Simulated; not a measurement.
# NiO4Ho2, r2SCAN +U: a self-consistent calculation at fixed positions

Program: an electronic-structure code (development build), plane waves with its own PAW datasets. The cell is a known structure type with other elements put in, at an estimated volume. It was generated, and needn't be a real material.

## Input

Lengths are in Å, energies in eV and positions fractional. Keys for the starting density, mixing and convergence are left out.

```yaml
crystal:
  lattice:
    - [0.0, 3.782419, 0.0]
    - [3.782419, 0.0, 0.0]
    - [1.891209, 1.891209, -5.771784]
  atoms:
    - { symbol: Ni, position: [0.0, 0.0, 0.0] }
    - { symbol: O, position: [0.5, 0.0, 0.0] }
    - { symbol: O, position: [0.0, 0.5, 0.0] }
    - { symbol: O, position: [0.75, 0.25, 0.5] }
    - { symbol: O, position: [0.25, 0.75, 0.5] }
    - { symbol: Ho, position: [0.34916, 0.34916, 0.30168] }
    - { symbol: Ho, position: [0.65084, 0.65084, 0.69832] }
kpoints:
  mp_grid: { grid: [5, 5, 3], shift: [0.5, 0.5, 0.5] }
magnetization:
  spin_polarized: false
scf:
  occupations: { method: gaussian, width: 0.066 }
hamiltonian:
  pseudopotentials: { kind: paw }
  xc: r2scan
  hubbard:
    projectors: all-electron-ortho-atomic
    sites:
      - { species: Ho, l: f, u_eff: 6.51 }
      - { species: Ni, l: d, u_eff: 6.37 }
basis:
  ecutwfc: 500
```

## Result

- Free energy: -30780.4250 eV per cell, -4397.2036 eV per atom (its zero depends on the PAW datasets)
- Energy extrapolated to zero smearing: -30780.4250 eV per cell
- Valence electrons: 84
- k-points at the start of the run: 38 (the crystal's symmetry wasn't imposed)
- Spin: not polarised

Electrons near each atom are the smooth valence density's integral over a sphere (radii in Å: Ni 1.38, O 0.95, Ho 1.40). The spheres may overlap, only waves up to 11 Å⁻¹ are summed, and the values aren't ionic charges.

| Atom | Electrons |
|---|---|
| Ni 1 | 18.34 |
| O 2 | 5.77 |
| O 3 | 5.77 |
| O 4 | 5.83 |
| O 5 | 5.83 |
| Ho 6 | 18.99 |
| Ho 7 | 18.99 |

Eigenvalues of the Hubbard occupation matrices (for one spin):

- Ni 1 3d: 0.28 0.96 0.99 0.99 1.00
- Ho 6 4f: 0.01 0.03 1.00 1.00 1.00 1.00 1.00
- Ho 7 4f: 0.01 0.03 1.00 1.00 1.00 1.00 1.00

Long-wave Fourier components of the smooth valence density, as its integral over the cell times exp(-iG·r), in electrons:

| h k l | d, Å | Re | Im |
|---|---|---|---|
| 0 0 1 | 5.772 | 4.73 | 0.00 |
| 0 1 0 | 3.594 | -3.01 | 0.00 |
| 1 0 0 | 3.594 | -3.01 | 0.00 |
| 0 1 1 | 3.594 | -3.01 | 0.02 |
| 1 0 1 | 3.594 | -3.01 | -0.02 |
| 0 0 2 | 2.886 | 10.1 | 0.00 |
| 0 1 -1 | 2.697 | 36.6 | 0.00 |
| 1 0 -1 | 2.697 | 36.6 | 0.00 |
| 0 1 2 | 2.697 | 36.6 | 0.01 |
| 1 0 2 | 2.697 | 36.6 | -0.01 |
| 1 -1 0 | 2.675 | 20.7 | 0.00 |
| 1 1 1 | 2.675 | 20.6 | 0.00 |
| 1 1 0 | 2.427 | 4.96 | 0.00 |
| 1 -1 1 | 2.427 | 4.96 | 0.02 |

This state isn't known to be the ground state.
